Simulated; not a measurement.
# CsTiO3, PBE0: a self-consistent calculation at fixed positions

Program: an electronic-structure code (development build), plane waves with its own PAW datasets. The cell is a known structure type with other elements put in, at an estimated volume. It was generated, and needn't be a real material.

## Input

Lengths are in Å, energies in eV and positions fractional. Keys for the starting density, mixing and convergence are left out.

```yaml
crystal:
  lattice:
    - [4.22438294, 0.0, 0.0]
    - [0.0, 4.16431965, 0.0]
    - [-0.00740629, 0.0, 4.19412189]
  atoms:
    - { symbol: Cs, position: [0.9, 0.0, 0.8983], spin: 0.0 }
    - { symbol: Ti, position: [0.416, 0.5, 0.3803], spin: 1.0 }
    - { symbol: O, position: [0.3733, 0.0, 0.393], spin: 0.0 }
    - { symbol: O, position: [0.3821, 0.5, 0.896], spin: 0.0 }
    - { symbol: O, position: [0.8769, 0.5, 0.397], spin: 0.0 }
kpoints:
  mp_grid: { grid: [4, 4, 4], shift: [0, 0, 0] }
magnetization:
  spin_polarized: true
scf:
  occupations: { method: gaussian, width: 0.2599 }
hamiltonian:
  pseudopotentials: { kind: paw }
  xc: pbe0
basis:
  ecutwfc: 420
```

## Result

- Free energy: -9877.5727 eV per cell, -1975.5145 eV per atom (its zero depends on the PAW datasets)
- Energy extrapolated to zero smearing: -9877.5705 eV per cell
- Valence electrons: 39
- k-points at the start of the run: 30
- Spin: collinear
- Total spin moment of the cell: about -1.0 μB

Electrons near each atom are the smooth valence density's integral over a sphere (radii in Å: Cs 1.40, Ti 1.40, O 0.95). The spheres may overlap, only waves up to 11 Å⁻¹ are summed, and the values aren't ionic charges. The spin moments are the program's own, from other spheres that don't overlap.

| Atom | Electrons | Spin moment, μB |
|---|---|---|
| Cs 1 | 6.78 | -0.04 |
| Ti 2 | 11.03 | 0.16 |
| O 3 | 5.54 | -0.56 |
| O 4 | 5.54 | -0.52 |
| O 5 | 5.64 | -0.03 |

Long-wave Fourier components of the smooth valence density, as its integral over the cell times exp(-iG·r), in electrons:

| h k l | d, Å | Re | Im |
|---|---|---|---|
| 1 0 0 | 4.224 | -7.09 | -4.84 |
| 0 0 1 | 4.194 | -6.52 | -6.26 |
| 0 1 0 | 4.164 | -9.05 | 0.00 |
| 1 0 -1 | 2.979 | 5.31 | -2.06 |
| 1 0 1 | 2.974 | 1.91 | 5.11 |
| 1 1 0 | 2.966 | 5.40 | 1.91 |
| 1 -1 0 | 2.966 | 5.40 | 1.91 |
| 0 1 1 | 2.955 | 3.98 | 3.74 |
| 0 1 -1 | 2.955 | 3.98 | -3.74 |
| 1 1 -1 | 2.423 | 7.15 | 2.61 |
| 1 -1 -1 | 2.423 | 7.15 | 2.61 |
| 1 1 1 | 2.420 | 0.40 | 7.12 |
| 1 -1 1 | 2.420 | 0.40 | 7.12 |
| 2 0 0 | 2.112 | 2.99 | 14.7 |

This state isn't known to be the ground state. A hybrid can settle in a wrong state on a partly filled d or f shell, so these values are doubtful.
